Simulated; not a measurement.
# Al2Ag2Te4, PBEsol: a self-consistent calculation at fixed positions

Program: an electronic-structure code (development build), plane waves with its own PAW datasets. The cell is strained, with displaced atoms. It was generated, and needn't be a real material.

## Input

Lengths are in Å, energies in eV and positions fractional. Keys for the starting density, mixing and convergence are left out.

```yaml
crystal:
  lattice:
    - [-0.01479, 6.183381, 0.037373]
    - [6.264315, -0.01479, -0.035514]
    - [3.158128, 3.049184, -5.872153]
  atoms:
    - { symbol: Al, position: [0.477004, 0.495086, 0.99689] }
    - { symbol: Al, position: [0.241564, 0.729811, 0.517051] }
    - { symbol: Ag, position: [0.990269, 0.982857, 0.014929] }
    - { symbol: Ag, position: [0.745646, 0.23466, 0.499843] }
    - { symbol: Te, position: [0.411517, 0.359189, 0.740142] }
    - { symbol: Te, position: [0.600552, 0.10199, 0.273742] }
    - { symbol: Te, position: [0.880323, 0.879076, 0.756104] }
    - { symbol: Te, position: [0.164089, 0.612392, 0.239303] }
kpoints:
  mp_grid: { grid: [4, 3, 3], shift: [0.0, 0.5, 0.0] }
magnetization:
  spin_polarized: false
scf:
  occupations: { method: fermi_dirac }
  lower_state_search: "off"
hamiltonian:
  pseudopotentials: { kind: paw }
  xc: pbesol
basis:
  ecutwfc: 420
```

## Result

- Free energy: -43701.0696 eV per cell, -5462.6337 eV per atom (its zero depends on the PAW datasets)
- Energy extrapolated to zero smearing: -43701.0695 eV per cell
- Valence electrons: 108
- k-points at the start of the run: 19
- Spin: not polarised

Electrons near each atom are the smooth valence density's integral over a sphere (radii in Å: Al 1.40, Ag 1.40, Te 1.40). The spheres may overlap, only waves up to 11 Å⁻¹ are summed, and the values aren't ionic charges.

| Atom | Electrons |
|---|---|
| Al 1 | 2.16 |
| Al 2 | 2.03 |
| Ag 3 | 18.17 |
| Ag 4 | 18.31 |
| Te 5 | 14.29 |
| Te 6 | 14.26 |
| Te 7 | 14.25 |
| Te 8 | 14.31 |

Long-wave Fourier components of the smooth valence density, as the integral over the cell of the density times exp(-iG·r), in electrons:

| h k l | d, Å | Re | Im |
|---|---|---|---|
| 0 0 1 | 5.872 | -1.47 | -1.25 |
| 0 1 1 | 5.553 | 13.8 | 18.5 |
| 0 1 0 | 5.501 | 17.9 | -13.5 |
| 1 0 0 | 5.498 | 8.99 | 14.2 |
| 1 0 1 | 5.444 | 12.9 | -14.6 |
| 1 -1 0 | 4.411 | 0.05 | 0.34 |
| 1 1 1 | 4.390 | -0.02 | 2.03 |
| 1 -1 -1 | 3.555 | 23.5 | -41.4 |
| 1 1 0 | 3.517 | 29.8 | 46.2 |
| 1 1 2 | 3.515 | 27.5 | -40.9 |
| 1 -1 1 | 3.499 | 36.7 | 38.7 |
| 0 1 2 | 3.337 | 14.4 | -9.05 |
| 1 0 -1 | 3.326 | 19.8 | -13.5 |
| 0 1 -1 | 3.303 | 8.91 | 17.0 |

This state isn't known to be the ground state.
